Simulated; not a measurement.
# Cu3SbSe4S, a composed functional +U: a self-consistent calculation at fixed positions

Program: an electronic-structure code (development build), plane waves with its own PAW datasets. The cell is a crystal's, with a point defect. It was generated, and needn't be a real material.

## Input

Lengths are in Å, energies in eV and positions fractional. Keys for the starting density, mixing and convergence are left out.

```yaml
crystal:
  lattice:
    - [0.011306, 5.877323, 0.008729]
    - [5.863933, 0.011306, -0.002463]
    - [2.940074, 2.935618, -5.789519]
  atoms:
    - { symbol: Cu, position: [0.487394, 0.515582, 0.990051] }
    - { symbol: Sb, position: [0.965649, 0.983972, 0.010612] }
    - { symbol: Se, position: [0.608373, 0.599443, 0.272643] }
    - { symbol: Se, position: [0.402065, 0.890839, 0.707627] }
    - { symbol: Se, position: [0.134088, 0.110195, 0.257331] }
    - { symbol: Se, position: [0.886768, 0.387053, 0.739784] }
    - { symbol: Cu, position: [0.747363, 0.261206, 0.513509] }
    - { symbol: Cu, position: [0.23555, 0.742543, 0.499526] }
    - { symbol: S, position: [0.53356, 0.024615, 0.016514] }
kpoints:
  mp_grid: { grid: [4, 4, 3], shift: [0.0, 0.0, 0.5] }
magnetization:
  spin_polarized: false
scf:
  occupations: { method: fermi_dirac }
  lower_state_search: "off"
hamiltonian:
  pseudopotentials: { kind: paw }
  xc: { exchange: r2scan, correlation: pbe }
  hubbard:
    projectors: all-electron-ortho-atomic
    sites: [{ species: Cu, l: d, u_eff: 2.75 }]
basis:
  ecutwfc: 500
```

## Result

- Free energy: -49203.3274 eV per cell, -5467.0364 eV per atom (its zero depends on the PAW datasets)
- Energy extrapolated to zero smearing: -49203.2445 eV per cell
- Valence electrons: 142
- k-points at the start of the run: 26
- Spin: not polarised

Electrons near each atom are the smooth valence density's integral over a sphere (radii in Å: Cu 1.40, Sb 1.40, Se 1.40, S 1.32). The spheres may overlap, only waves up to 11 Å⁻¹ are summed, and the values aren't ionic charges.

| Atom | Electrons |
|---|---|
| Cu 1 | 18.33 |
| Sb 2 | 13.08 |
| Se 3 | 15.21 |
| Se 4 | 15.08 |
| Se 5 | 15.10 |
| Se 6 | 15.24 |
| Cu 7 | 18.50 |
| Cu 8 | 18.59 |
| S 9 | 5.39 |

Eigenvalues of the Hubbard occupation matrices (for one spin):

- Cu 1 3d: 0.98 0.98 0.99 0.99 0.99
- Cu 7 3d: 0.96 0.97 0.98 0.99 0.99
- Cu 8 3d: 0.96 0.98 0.98 0.99 0.99

Long-wave Fourier components of the smooth valence density, as its integral over the cell times exp(-iG·r), in electrons:

| h k l | d, Å | Re | Im |
|---|---|---|---|
| 0 0 1 | 5.793 | -7.63 | 0.88 |
| 1 0 0 | 5.248 | -11.0 | 1.68 |
| 1 0 1 | 5.235 | -11.7 | 2.50 |
| 0 1 1 | 5.234 | 1.35 | -2.40 |
| 0 1 0 | 5.230 | -3.04 | 1.29 |
| 1 1 1 | 4.159 | -8.81 | 2.54 |
| 1 -1 0 | 4.143 | -9.73 | 0.47 |
| 1 1 0 | 3.381 | 50.6 | -40.6 |
| 1 1 2 | 3.376 | 50.3 | 50.1 |
| 1 -1 -1 | 3.374 | 56.7 | 52.5 |
| 1 -1 1 | 3.366 | 50.4 | -40.5 |
| 1 0 -1 | 3.232 | -3.68 | 2.49 |
| 0 1 2 | 3.226 | -4.90 | -4.51 |
| 0 1 -1 | 3.224 | -2.97 | 1.47 |

This state isn't known to be the ground state.
